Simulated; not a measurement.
# Pd3LuGe, revPBE: a self-consistent calculation at fixed positions

Program: an electronic-structure code (development build), plane waves with its own PAW datasets. The cell is a known structure type with other elements put in, at an estimated volume. It was generated, and needn't be a real material.

## Input

Lengths are in Å, energies in eV and positions fractional. Keys for the starting density, mixing and convergence are left out.

```yaml
crystal:
  lattice:
    - [4.29058958, 0.0, 0.0]
    - [0.0, 4.29058958, 0.0]
    - [0.0, 0.0, 4.29058958]
  atoms:
    - { symbol: Pd, position: [0.0, 0.5, 0.5], spin: 1, spin_axis: [0.24463, -0.48326, 0.84061] }
    - { symbol: Pd, position: [0.5, 0.0, 0.5], spin: 1, spin_axis: [0.82136, 0.48935, 0.29308] }
    - { symbol: Pd, position: [0.5, 0.5, 0.0], spin: 1, spin_axis: [-0.44873, -0.89332, 0.02487] }
    - { symbol: Lu, position: [0.0, 0.0, 0.0] }
    - { symbol: Ge, position: [0.5, 0.5, 0.5] }
kpoints:
  mp_grid: { grid: [4, 4, 4], shift: [0.0, 0.0, 0.0] }
magnetization:
  noncollinear: true
  spin_orbit: false
scf:
  occupations: { method: fermi_dirac }
hamiltonian:
  pseudopotentials: { kind: paw }
  xc: revpbe
basis:
  ecutwfc: 420
```

## Result

- Free energy: -39974.4210 eV per cell, -7994.8842 eV per atom (its zero depends on the PAW datasets)
- Energy extrapolated to zero smearing: -39974.3920 eV per cell
- Valence electrons: 93
- k-points at the start of the run: 27
- Spin: spinor wavefunctions, with every site's spin moment under 0.01 μB

Electrons near each atom are the smooth valence density's integral over a sphere (radii in Å: Pd 1.40, Lu 1.40, Ge 1.40). The spheres may overlap, only waves up to 11 Å⁻¹ are summed, and the values aren't ionic charges.

| Atom | Electrons |
|---|---|
| Pd 1 | 17.91 |
| Pd 2 | 17.91 |
| Pd 3 | 17.91 |
| Lu 4 | 22.87 |
| Ge 5 | 15.32 |

Long-wave Fourier components of the smooth valence density, as its integral over the cell times exp(-iG·r), in electrons:

| h k l | d, Å | Re | Im |
|---|---|---|---|
| 0 0 1 | 4.291 | -5.59 | 0.00 |
| 0 1 0 | 4.291 | -5.59 | 0.00 |
| 1 0 0 | 4.291 | -5.59 | 0.00 |
| 0 1 1 | 3.034 | 15.2 | 0.00 |
| 0 1 -1 | 3.034 | 15.2 | 0.00 |
| 1 0 1 | 3.034 | 15.2 | 0.00 |
| 1 0 -1 | 3.034 | 15.2 | 0.00 |
| 1 1 0 | 3.034 | 15.2 | 0.00 |
| 1 -1 0 | 3.034 | 15.2 | 0.00 |
| 1 1 1 | 2.477 | 35.7 | 0.00 |
| 1 1 -1 | 2.477 | 35.7 | 0.00 |
| 1 -1 1 | 2.477 | 35.7 | 0.00 |
| 1 -1 -1 | 2.477 | 35.7 | 0.00 |
| 0 0 2 | 2.145 | 45.6 | 0.00 |

This state isn't known to be the ground state.
